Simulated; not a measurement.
# P2Ni2Eu, PBE +U: a self-consistent calculation at fixed positions

Program: an electronic-structure code (development build), plane waves with its own PAW datasets. The cell is strained, with displaced atoms. It was generated, and needn't be a real material.

## Input

Lengths are in Å, energies in eV and positions fractional. Keys for the starting density, mixing and convergence are left out.

```yaml
crystal:
  lattice:
    - [0.035671, 3.951804, 0.012843]
    - [3.797046, 0.035671, -0.092974]
    - [2.028137, 1.978297, -4.72328]
  atoms:
    - { symbol: P, position: [0.372373, 0.371239, 0.235114] }
    - { symbol: P, position: [0.532063, 0.676113, 0.797956] }
    - { symbol: Ni, position: [0.771315, 0.17676, 0.508765] }
    - { symbol: Ni, position: [0.283419, 0.842776, 0.462829] }
    - { symbol: Eu, position: [0.026481, 0.966142, 0.009021] }
kpoints:
  mp_grid: { grid: [5, 5, 4], shift: [0.5, 0.5, 0.0] }
magnetization:
  spin_polarized: true
  magnetic_field: 81.71
scf:
  occupations: { method: fermi_dirac }
hamiltonian:
  pseudopotentials: { kind: paw }
  xc: pbe
  hubbard:
    projectors: all-electron-ortho-atomic
    sites:
      - { species: Eu, l: f, u_eff: 7.14 }
      - { species: Ni, l: d, u_eff: 1.95 }
basis:
  ecutwfc: 420
```

## Result

- Free energy: -21955.8129 eV per cell, -4391.1626 eV per atom (its zero depends on the PAW datasets)
- Energy extrapolated to zero smearing: -21955.7772 eV per cell
- Valence electrons: 63
- k-points at the start of the run: 51
- Spin: collinear
- Total spin moment of the cell: about 6.9 μB

Electrons near each atom are the smooth valence density's integral over a sphere (radii in Å: P 1.39, Ni 1.38, Eu 1.40). The spheres may overlap, only waves up to 11 Å⁻¹ are summed, and the values aren't ionic charges. The spin moments are the program's own, from other spheres that don't overlap.

| Atom | Electrons | Spin moment, μB |
|---|---|---|
| P 1 | 5.90 | -0.01 |
| P 2 | 5.70 | -0.01 |
| Ni 3 | 18.42 | -0.02 |
| Ni 4 | 18.48 | -0.02 |
| Eu 5 | 15.22 | 6.60 |

Long-wave Fourier components of the smooth valence density, as the integral over the cell of the density times exp(-iG·r), in electrons:

| h k l | d, Å | Re | Im |
|---|---|---|---|
| 0 0 1 | 4.679 | -16.9 | -3.69 |
| 1 0 0 | 3.650 | 5.91 | -3.03 |
| 1 0 1 | 3.631 | 4.78 | -2.94 |
| 0 1 1 | 3.576 | -4.10 | 2.59 |
| 0 1 0 | 3.458 | 22.7 | 1.86 |
| 1 1 1 | 2.762 | -11.7 | 3.53 |
| 1 -1 0 | 2.711 | -12.4 | 0.36 |
| 0 1 2 | 2.469 | 14.0 | 1.33 |
| 1 0 -1 | 2.457 | 12.8 | -1.82 |
| 1 0 2 | 2.440 | 15.0 | -2.02 |
| 1 1 2 | 2.411 | 31.6 | -1.84 |
| 1 -1 -1 | 2.387 | 30.4 | -6.28 |
| 0 1 -1 | 2.354 | -6.14 | 4.19 |
| 1 1 0 | 2.348 | 27.2 | -4.27 |

This state isn't known to be the ground state.
